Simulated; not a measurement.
# V2Na2F4O4, a composed functional: a self-consistent calculation at fixed positions

Program: an electronic-structure code (development build), plane waves with its own PAW datasets. The cell matches entry 2019932 of the Crystallography Open Database, at 1.000 times its volume per atom.

## Input

Lengths are in Å, energies in eV and positions fractional. Keys for the starting density, mixing and convergence are left out.

```yaml
crystal:
  lattice:
    - [6.369, 0.0, 0.0]
    - [0.0, 3.625, 0.0]
    - [-2.50479, 0.0, 6.74599]
  atoms:
    - { symbol: V, position: [0.36125, 0.25, 0.28387] }
    - { symbol: V, position: [0.63875, 0.75, 0.71613] }
    - { symbol: Na, position: [0.135, 0.25, 0.70839] }
    - { symbol: Na, position: [0.865, 0.75, 0.29161] }
    - { symbol: F, position: [0.1213, 0.25, 0.3815] }
    - { symbol: F, position: [0.8787, 0.75, 0.6185] }
    - { symbol: F, position: [0.6398, 0.25, 0.2589] }
    - { symbol: F, position: [0.3602, 0.75, 0.7411] }
    - { symbol: O, position: [0.5938, 0.25, 0.643] }
    - { symbol: O, position: [0.4062, 0.75, 0.357] }
    - { symbol: O, position: [0.2142, 0.25, 0.0565] }
    - { symbol: O, position: [0.7858, 0.75, 0.9435] }
kpoints:
  mp_grid: { grid: [3, 5, 3], shift: [0.5, 0.0, 0.5] }
magnetization:
  spin_polarized: false
scf:
  occupations: { method: fermi_dirac, width: 0.0787 }
  lower_state_search: "off"
hamiltonian:
  pseudopotentials: { kind: paw }
  xc:
    exchange: { pbe: { weight: 1.0, kappa: 1.114, mu: 0.2537 } }
    correlation: pbesol
basis:
  ecutwfc: 420
```

## Result

- Free energy: -14406.3427 eV per cell, -1200.5286 eV per atom (its zero depends on the PAW datasets)
- Energy extrapolated to zero smearing: -14406.3427 eV per cell
- Valence electrons: 96
- k-points at the start of the run: 15
- Spin: not polarised

Electrons near each atom are the smooth valence density's integral over a sphere (radii in Å: V 1.40, Na 1.40, F 0.96, O 0.95). The spheres may overlap, only waves up to 11 Å⁻¹ are summed, and the values aren't ionic charges.

| Atom | Electrons |
|---|---|
| V 1 | 14.29 |
| V 2 | 14.29 |
| Na 3 | 8.36 |
| Na 4 | 8.36 |
| F 5 | 6.75 |
| F 6 | 6.75 |
| F 7 | 6.75 |
| F 8 | 6.75 |
| O 9 | 5.71 |
| O 10 | 5.71 |
| O 11 | 5.73 |
| O 12 | 5.73 |

Long-wave Fourier components of the smooth valence density, as the integral over the cell of the density times exp(-iG·r), in electrons:

| h k l | d, Å | Re | Im |
|---|---|---|---|
| 0 0 1 | 6.746 | -16.1 | 0.00 |
| 1 0 0 | 5.971 | -9.41 | 0.00 |
| 1 0 -1 | 5.527 | 11.2 | 0.00 |
| 1 0 1 | 3.854 | -6.38 | 0.00 |
| 1 0 -2 | 3.505 | 7.52 | 0.00 |
| 0 0 2 | 3.373 | -33.5 | 0.00 |
| 0 1 1 | 3.193 | -18.2 | 0.00 |
| 0 1 -1 | 3.193 | 18.2 | 0.00 |
| 2 0 -1 | 3.168 | -25.0 | 0.00 |
| 1 1 0 | 3.099 | -25.6 | 0.00 |
| 1 -1 0 | 3.099 | 25.6 | 0.00 |
| 1 1 -1 | 3.031 | -14.8 | 0.00 |
| 1 -1 -1 | 3.031 | 14.8 | 0.00 |
| 2 0 0 | 2.985 | -10.7 | 0.00 |

This state isn't known to be the ground state.
